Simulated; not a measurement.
# Ni2Se2, PBE: a self-consistent calculation at fixed positions

Program: an electronic-structure code (development build), plane waves with its own PAW datasets. The cell is a known structure type with other elements put in, then strained and with its atoms displaced. It was generated, and needn't be a real material.

## Input

Lengths are in Å, energies in eV and positions fractional. Keys for the starting density, mixing and convergence are left out.

```yaml
crystal:
  lattice:
    - [3.526379, 0.006873, -0.017043]
    - [-1.757237, 3.045085, 0.016798]
    - [-0.025991, 0.014574, 5.385939]
  atoms:
    - { symbol: Ni, position: [0.007186, 0.003086, 0.017407] }
    - { symbol: Ni, position: [0.004586, 0.037098, 0.512687] }
    - { symbol: Se, position: [0.319001, 0.646167, 0.241458] }
    - { symbol: Se, position: [0.646109, 0.319966, 0.75983] }
kpoints:
  mp_grid: { grid: [6, 6, 4], shift: [0.5, 0.0, 0.0] }
magnetization:
  spin_polarized: false
scf:
  occupations: { method: fermi_dirac, width: 0.0333 }
  lower_state_search: "off"
hamiltonian:
  pseudopotentials: { kind: paw }
  xc: pbe
basis:
  ecutwfc: 420
```

## Result

- Free energy: -22618.2359 eV per cell, -5654.5590 eV per atom (its zero depends on the PAW datasets)
- Energy extrapolated to zero smearing: -22618.2327 eV per cell
- Valence electrons: 68
- k-points at the start of the run: 72
- Spin: not polarised

Electrons near each atom are the smooth valence density's integral over a sphere (radii in Å: Ni 1.38, Se 1.40). The spheres may overlap, only waves up to 11 Å⁻¹ are summed, and the values aren't ionic charges.

| Atom | Electrons |
|---|---|
| Ni 1 | 18.01 |
| Ni 2 | 17.87 |
| Se 3 | 15.29 |
| Se 4 | 15.25 |

Long-wave Fourier components of the smooth valence density, as its integral over the cell times exp(-iG·r), in electrons:

| h k l | d, Å | Re | Im |
|---|---|---|---|
| 0 0 1 | 5.386 | 1.56 | -0.49 |
| 1 0 0 | 3.058 | 16.2 | -2.28 |
| 0 1 0 | 3.049 | 15.7 | -4.67 |
| 1 -1 0 | 3.047 | 17.0 | 2.41 |
| 0 0 2 | 2.693 | 5.29 | -4.70 |
| 1 0 -1 | 2.666 | 16.4 | 2.05 |
| 1 -1 -1 | 2.665 | -17.7 | -2.67 |
| 0 1 1 | 2.659 | 16.9 | 3.98 |
| 1 0 1 | 2.653 | -17.6 | -2.44 |
| 0 1 -1 | 2.647 | -17.4 | 1.17 |
| 1 -1 1 | 2.640 | 17.0 | -3.34 |
| 1 -1 -2 | 2.029 | 26.0 | 5.90 |
| 1 0 -2 | 2.027 | 30.5 | 4.34 |
| 0 1 2 | 2.024 | 29.7 | -5.66 |

This state isn't known to be the ground state.
